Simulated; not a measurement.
# Ge4Ir4Lu4, r2SCAN: a self-consistent calculation at fixed positions

Program: an electronic-structure code (development build), plane waves with its own PAW datasets. The cell is a known structure type with other elements put in, at an estimated volume. It was generated, and needn't be a real material.

## Input

Lengths are in Å, energies in eV and positions fractional. Keys for the starting density, mixing and convergence are left out.

```yaml
crystal:
  lattice:
    - [6.876028, 0.0, 0.0]
    - [0.0, 4.252987, 0.0]
    - [0.0, 0.0, 7.363145]
  atoms:
    - { symbol: Ge, position: [0.31949, 0.25, 0.41591] }
    - { symbol: Ge, position: [0.18051, 0.75, 0.91591] }
    - { symbol: Ge, position: [0.81949, 0.25, 0.08409] }
    - { symbol: Ge, position: [0.68051, 0.75, 0.58409] }
    - { symbol: Ir, position: [0.70834, 0.25, 0.41068] }
    - { symbol: Ir, position: [0.79166, 0.75, 0.91068] }
    - { symbol: Ir, position: [0.20834, 0.25, 0.08932] }
    - { symbol: Ir, position: [0.29166, 0.75, 0.58932] }
    - { symbol: Lu, position: [0.98895, 0.25, 0.69917] }
    - { symbol: Lu, position: [0.51105, 0.75, 0.19917] }
    - { symbol: Lu, position: [0.48895, 0.25, 0.80083] }
    - { symbol: Lu, position: [0.01105, 0.75, 0.30083] }
kpoints:
  mp_grid: { grid: [3, 4, 3], shift: [0.5, 0.5, 0.0] }
magnetization:
  spin_polarized: false
scf:
  occupations: { method: fermi_dirac }
  lower_state_search: "off"
hamiltonian:
  pseudopotentials: { kind: paw }
  xc: r2scan
basis:
  ecutwfc: 500
```

## Result

- Free energy: -123993.1997 eV per cell, -10332.7666 eV per atom (its zero depends on the PAW datasets)
- Energy extrapolated to zero smearing: -123993.1024 eV per cell
- Valence electrons: 224
- k-points at the start of the run: 8
- Spin: not polarised

Electrons near each atom are the smooth valence density's integral over a sphere (radii in Å: Ge 1.40, Ir 1.40, Lu 1.40). The spheres may overlap, only waves up to 11 Å⁻¹ are summed, and the values aren't ionic charges.

| Atom | Electrons |
|---|---|
| Ge 1 | 13.35 |
| Ge 2 | 13.35 |
| Ge 3 | 13.35 |
| Ge 4 | 13.35 |
| Ir 5 | 16.26 |
| Ir 6 | 16.26 |
| Ir 7 | 16.26 |
| Ir 8 | 16.26 |
| Lu 9 | 22.94 |
| Lu 10 | 22.94 |
| Lu 11 | 22.94 |
| Lu 12 | 22.94 |

Long-wave Fourier components of the smooth valence density, as its integral over the cell times exp(-iG·r), in electrons:

| h k l | d, Å | Re | Im |
|---|---|---|---|
| 1 0 1 | 5.026 | 3.03 | 0.00 |
| 1 0 -1 | 5.026 | 3.03 | 0.00 |
| 0 1 1 | 3.683 | 25.5 | 0.00 |
| 0 1 -1 | 3.683 | -25.5 | 0.00 |
| 0 0 2 | 3.682 | -19.7 | 0.00 |
| 2 0 0 | 3.438 | 7.11 | 0.00 |
| 1 1 1 | 3.247 | -5.23 | 0.00 |
| 1 1 -1 | 3.247 | -5.23 | 0.00 |
| 1 -1 1 | 3.247 | 5.23 | 0.00 |
| 1 -1 -1 | 3.247 | 5.23 | 0.00 |
| 1 0 2 | 3.246 | -2.71 | 0.00 |
| 1 0 -2 | 3.246 | 2.71 | 0.00 |
| 2 0 1 | 3.115 | -4.96 | 0.00 |
| 2 0 -1 | 3.115 | 4.96 | 0.00 |

This state isn't known to be the ground state.
